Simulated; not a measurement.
# YbIn5Ni, a composed functional: a self-consistent calculation at fixed positions

Program: an electronic-structure code (development build), plane waves with its own PAW datasets. The cell is disordered. It was generated, and needn't be a real material.

## Input

Lengths are in Å, energies in eV and positions fractional. Keys for the starting density, mixing and convergence are left out.

```yaml
crystal:
  lattice:
    - [6.186798, 0.802567, -0.51539]
    - [0.065548, 4.636405, 0.957343]
    - [-1.454248, 0.456903, 5.789821]
  atoms:
    - { symbol: Yb, position: [0.977016, 0.508156, 0.258095] }
    - { symbol: In, position: [0.359657, 0.963443, 0.458698] }
    - { symbol: In, position: [0.64433, 0.110925, 0.069281] }
    - { symbol: In, position: [0.199307, 0.573816, 0.75743] }
    - { symbol: In, position: [0.752986, 0.539113, 0.731855] }
    - { symbol: In, position: [0.201032, 0.998083, 0.974594] }
    - { symbol: Ni, position: [0.767013, 0.10416, 0.544049] }
kpoints:
  mp_grid: { grid: [3, 4, 4], shift: [0.0, 0.0, 0.5] }
magnetization:
  spin_polarized: false
scf:
  occupations: { method: fermi_dirac }
  lower_state_search: "off"
hamiltonian:
  pseudopotentials: { kind: paw }
  xc: { exchange: rpw86, correlation: none }
basis:
  ecutwfc: 420
```

## Result

- Free energy: -47450.1106 eV per cell, -6778.5872 eV per atom (its zero depends on the PAW datasets)
- Energy extrapolated to zero smearing: -47450.0108 eV per cell
- Valence electrons: 107
- k-points at the start of the run: 24
- Spin: not polarised

Electrons near each atom are the smooth valence density's integral over a sphere (radii in Å: Yb 1.40, In 1.40, Ni 1.38). The spheres may overlap, only waves up to 11 Å⁻¹ are summed, and the values aren't ionic charges.

| Atom | Electrons |
|---|---|
| Yb 1 | 22.13 |
| In 2 | 11.69 |
| In 3 | 11.62 |
| In 4 | 11.76 |
| In 5 | 11.75 |
| In 6 | 11.73 |
| Ni 7 | 17.52 |

Long-wave Fourier components of the smooth valence density, as its integral over the cell times exp(-iG·r), in electrons:

| h k l | d, Å | Re | Im |
|---|---|---|---|
| 1 0 0 | 5.800 | 15.9 | 9.86 |
| 0 0 1 | 5.387 | -7.63 | -0.55 |
| 1 0 -1 | 4.923 | 0.09 | -0.54 |
| 0 1 0 | 4.447 | 1.48 | -5.76 |
| 0 1 1 | 4.150 | -8.15 | 2.31 |
| 1 1 0 | 3.987 | -10.2 | 1.65 |
| 1 -1 -1 | 3.487 | 13.1 | -28.9 |
| 1 0 1 | 3.388 | 1.35 | -21.1 |
| 1 1 1 | 3.273 | -3.92 | 18.2 |
| 1 -1 0 | 3.200 | -39.7 | -4.26 |
| 1 1 -1 | 3.140 | -0.22 | -21.5 |
| 2 0 -1 | 3.050 | -1.43 | 11.5 |
| 0 1 -1 | 2.988 | 0.29 | -0.11 |
| 2 0 0 | 2.900 | -20.1 | -0.83 |

This state isn't known to be the ground state.
